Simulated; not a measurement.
# ITmO4Bi2, r2SCAN: a self-consistent calculation at fixed positions

Program: an electronic-structure code (development build), plane waves with its own PAW datasets. The cell is strained, with displaced atoms. It was generated, and needn't be a real material.

## Input

Lengths are in Å, energies in eV and positions fractional. Keys for the starting density, mixing and convergence are left out.

```yaml
crystal:
  lattice:
    - [3.798129, 0.061708, -0.023882]
    - [0.061708, 3.974561, 0.026391]
    - [-0.058758, 0.064931, 9.639251]
  atoms:
    - { symbol: I, position: [0.023884, 0.005254, 0.507414] }
    - { symbol: Tm, position: [0.0215, 0.003352, 0.999795] }
    - { symbol: O, position: [0.475542, 0.007619, 0.855796] }
    - { symbol: O, position: [0.010888, 0.517121, 0.864295] }
    - { symbol: O, position: [0.493235, 0.011442, 0.135911] }
    - { symbol: O, position: [0.012314, 0.483264, 0.138661] }
    - { symbol: Bi, position: [0.519672, 0.50437, 0.743953] }
    - { symbol: Bi, position: [0.502883, 0.501281, 0.265702] }
kpoints:
  mp_grid: { grid: [5, 5, 2], shift: [0.0, 0.5, 0.5] }
magnetization:
  spin_polarized: false
scf:
  occupations: { method: fermi_dirac }
  lower_state_search: standard
hamiltonian:
  pseudopotentials: { kind: paw }
  xc: r2scan
basis:
  ecutwfc: 500
```

## Result

- Free energy: -47550.9367 eV per cell, -5943.8671 eV per atom (its zero depends on the PAW datasets)
- Energy extrapolated to zero smearing: -47550.7700 eV per cell
- Valence electrons: 94
- k-points at the start of the run: 25
- Spin: not polarised

Electrons near each atom are the smooth valence density's integral over a sphere (radii in Å: I 1.40, Tm 1.40, O 0.95, Bi 1.40). The spheres may overlap, only waves up to 11 Å⁻¹ are summed, and the values aren't ionic charges.

| Atom | Electrons |
|---|---|
| I 1 | 15.16 |
| Tm 2 | 20.88 |
| O 3 | 5.71 |
| O 4 | 5.72 |
| O 5 | 5.68 |
| O 6 | 5.69 |
| Bi 7 | 12.73 |
| Bi 8 | 12.63 |

Long-wave Fourier components of the smooth valence density, as its integral over the cell times exp(-iG·r), in electrons:

| h k l | d, Å | Re | Im |
|---|---|---|---|
| 0 0 1 | 9.638 | 19.1 | 0.96 |
| 0 0 2 | 4.819 | 7.04 | 0.02 |
| 0 1 0 | 3.973 | 10.6 | -1.04 |
| 1 0 0 | 3.796 | 10.3 | -4.56 |
| 0 1 1 | 3.691 | 5.81 | 0.40 |
| 0 1 -1 | 3.655 | 7.94 | -1.13 |
| 1 0 -1 | 3.548 | 7.54 | -2.11 |
| 1 0 1 | 3.517 | 6.64 | -1.33 |
| 0 0 3 | 3.213 | -7.18 | 0.80 |
| 0 1 2 | 3.086 | 40.8 | -2.84 |
| 0 1 -2 | 3.045 | 42.5 | 1.12 |
| 1 0 -2 | 3.001 | 40.9 | -2.77 |
| 1 0 2 | 2.964 | 41.2 | -6.00 |
| 1 1 0 | 2.789 | 21.3 | -5.05 |

This state isn't known to be the ground state.
